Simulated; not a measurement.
# Sr2HgScO6, Hartree-Fock: a self-consistent calculation at fixed positions

Program: an electronic-structure code (development build), plane waves with its own PAW datasets. The cell is a crystal's, with a point defect. It was generated, and needn't be a real material.

## Input

Lengths are in Å, energies in eV and positions fractional. Keys for the starting density, mixing and convergence are left out.

```yaml
crystal:
  lattice:
    - [-0.014717, 4.073207, 4.083602]
    - [4.048536, -0.005484, 4.074369]
    - [4.086828, 4.102266, -0.043776]
  atoms:
    - { symbol: Sr, position: [0.213416, 0.292991, 0.239214] }
    - { symbol: Sr, position: [0.759836, 0.677317, 0.802986] }
    - { symbol: Hg, position: [0.003172, 0.026966, 0.970781] }
    - { symbol: Sc, position: [0.451528, 0.492944, 0.537688] }
    - { symbol: O, position: [0.775012, 0.200821, 0.238234] }
    - { symbol: O, position: [0.260666, 0.757062, 0.226051] }
    - { symbol: O, position: [0.200846, 0.784562, 0.772307] }
    - { symbol: O, position: [0.804541, 0.246858, 0.702975] }
    - { symbol: O, position: [0.241603, 0.224334, 0.778928] }
    - { symbol: O, position: [0.760666, 0.699411, 0.251077] }
kpoints:
  mp_grid: { grid: [2, 2, 2], shift: [0, 0, 0] }
magnetization:
  spin_polarized: false
scf:
  occupations: { method: fermi_dirac }
hamiltonian:
  pseudopotentials: { kind: paw }
  xc: hf
basis:
  ecutwfc: 420
```

## Result

The hybrid ran on the mesh above. Its free energy and density were then corrected to a 4×4×4 mesh, by adding the change that a PBE run showed between the two meshes.

- Free energy: -26154.5639 eV per cell, -2615.4564 eV per atom (its zero depends on the PAW datasets)
- Valence electrons: 87
- k-points at the start of the run: 8
- Spin: not polarised

Electrons near each atom are the smooth valence density's integral over a sphere (radii in Å: Sr 1.40, Hg 1.40, Sc 1.40, O 0.95). The spheres may overlap, only waves up to 11 Å⁻¹ are summed, and the values aren't ionic charges.

| Atom | Electrons |
|---|---|
| Sr 1 | 7.95 |
| Sr 2 | 7.94 |
| Hg 3 | 20.13 |
| Sc 4 | 9.70 |
| O 5 | 5.87 |
| O 6 | 5.77 |
| O 7 | 5.94 |
| O 8 | 5.82 |
| O 9 | 5.99 |
| O 10 | 5.71 |

Long-wave Fourier components of the smooth valence density, as its integral over the cell times exp(-iG·r), in electrons:

| h k l | d, Å | Re | Im |
|---|---|---|---|
| 0 0 1 | 4.764 | 11.8 | 3.94 |
| 1 0 0 | 4.719 | 14.8 | -2.62 |
| 0 1 0 | 4.705 | 5.02 | -3.40 |
| 1 1 1 | 4.697 | 8.66 | -0.95 |
| 1 1 0 | 4.101 | 20.3 | -5.84 |
| 1 0 1 | 4.090 | 21.1 | 2.70 |
| 0 1 1 | 4.075 | 21.0 | 2.86 |
| 1 0 -1 | 2.909 | 16.0 | -2.75 |
| 0 1 -1 | 2.908 | 15.6 | -0.92 |
| 1 1 2 | 2.895 | 17.5 | -1.59 |
| 2 1 1 | 2.884 | 17.0 | 5.33 |
| 1 -1 0 | 2.879 | 17.0 | 2.56 |
| 1 2 1 | 2.872 | 17.9 | -4.43 |
| 1 1 -1 | 2.487 | 1.30 | -6.90 |

This state isn't known to be the ground state.
